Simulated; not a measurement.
# FeBi2O2, LC-ωPBE: a self-consistent calculation at fixed positions

Program: an electronic-structure code (development build), plane waves with its own PAW datasets. The cell is a known structure type with other elements put in, at an estimated volume. It was generated, and needn't be a real material.

## Input

Lengths are in Å, energies in eV and positions fractional. Keys for the starting density, mixing and convergence are left out.

```yaml
crystal:
  lattice:
    - [0.0, 3.71588702, 0.0]
    - [3.71588702, 0.0, 0.0]
    - [1.85794351, 1.85794351, -5.8316788]
  atoms:
    - { symbol: Fe, position: [0.0, 0.0, 0.0], spin: 4.0 }
    - { symbol: Bi, position: [0.353, 0.353, 0.294], spin: 0.0 }
    - { symbol: Bi, position: [0.647, 0.647, 0.706], spin: 0.0 }
    - { symbol: O, position: [0.5, 0.0, 0.0], spin: 0.0 }
    - { symbol: O, position: [0.0, 0.5, 0.0], spin: 0.0 }
kpoints:
  mp_grid: { grid: [3, 3, 2], shift: [0, 0, 0] }
magnetization:
  spin_polarized: true
scf:
  occupations: { method: gaussian, width: 0.0224 }
hamiltonian:
  pseudopotentials: { kind: paw }
  xc: lc_wpbe
basis:
  ecutwfc: 420
```

## Result

The hybrid ran on the mesh above. Its free energy and density were then corrected to a 5×5×3 mesh, by adding the change that a PBE run showed between the two meshes.

- Free energy: -30383.7879 eV per cell, -6076.7576 eV per atom (its zero depends on the PAW datasets)
- Valence electrons: 58
- k-points at the start of the run: 8
- Spin: collinear
- Total spin moment of the cell: about 2.0 μB

Electrons near each atom are the smooth valence density's integral over a sphere (radii in Å: Fe 1.40, Bi 1.40, O 0.95). The spheres may overlap, only waves up to 11 Å⁻¹ are summed, and the values aren't ionic charges. The spin moments are the program's own, from other spheres that don't overlap.

| Atom | Electrons | Spin moment, μB |
|---|---|---|
| Fe 1 | 16.81 | 1.55 |
| Bi 2 | 12.63 | 0.00 |
| Bi 3 | 12.63 | 0.00 |
| O 4 | 5.81 | 0.01 |
| O 5 | 5.81 | 0.01 |

Long-wave Fourier components of the smooth valence density, as its integral over the cell times exp(-iG·r), in electrons:

| h k l | d, Å | Re | Im |
|---|---|---|---|
| 0 0 1 | 5.832 | 18.8 | 0.00 |
| 0 1 0 | 3.541 | 1.33 | 0.00 |
| 0 1 1 | 3.541 | 1.34 | 0.00 |
| 1 0 0 | 3.541 | 1.33 | 0.00 |
| 1 0 1 | 3.541 | 1.34 | 0.00 |
| 0 0 2 | 2.916 | 7.11 | 0.00 |
| 0 1 2 | 2.686 | 23.5 | 0.00 |
| 0 1 -1 | 2.686 | 23.5 | 0.00 |
| 1 0 2 | 2.686 | 23.5 | 0.00 |
| 1 0 -1 | 2.686 | 23.5 | 0.00 |
| 1 1 1 | 2.627 | 15.7 | 0.00 |
| 1 -1 0 | 2.627 | 15.6 | 0.00 |
| 1 1 0 | 2.396 | -0.79 | 0.00 |
| 1 1 2 | 2.396 | -0.79 | 0.00 |

This state isn't known to be the ground state. A hybrid can settle in a wrong state on a partly filled d or f shell, so these values are doubtful.
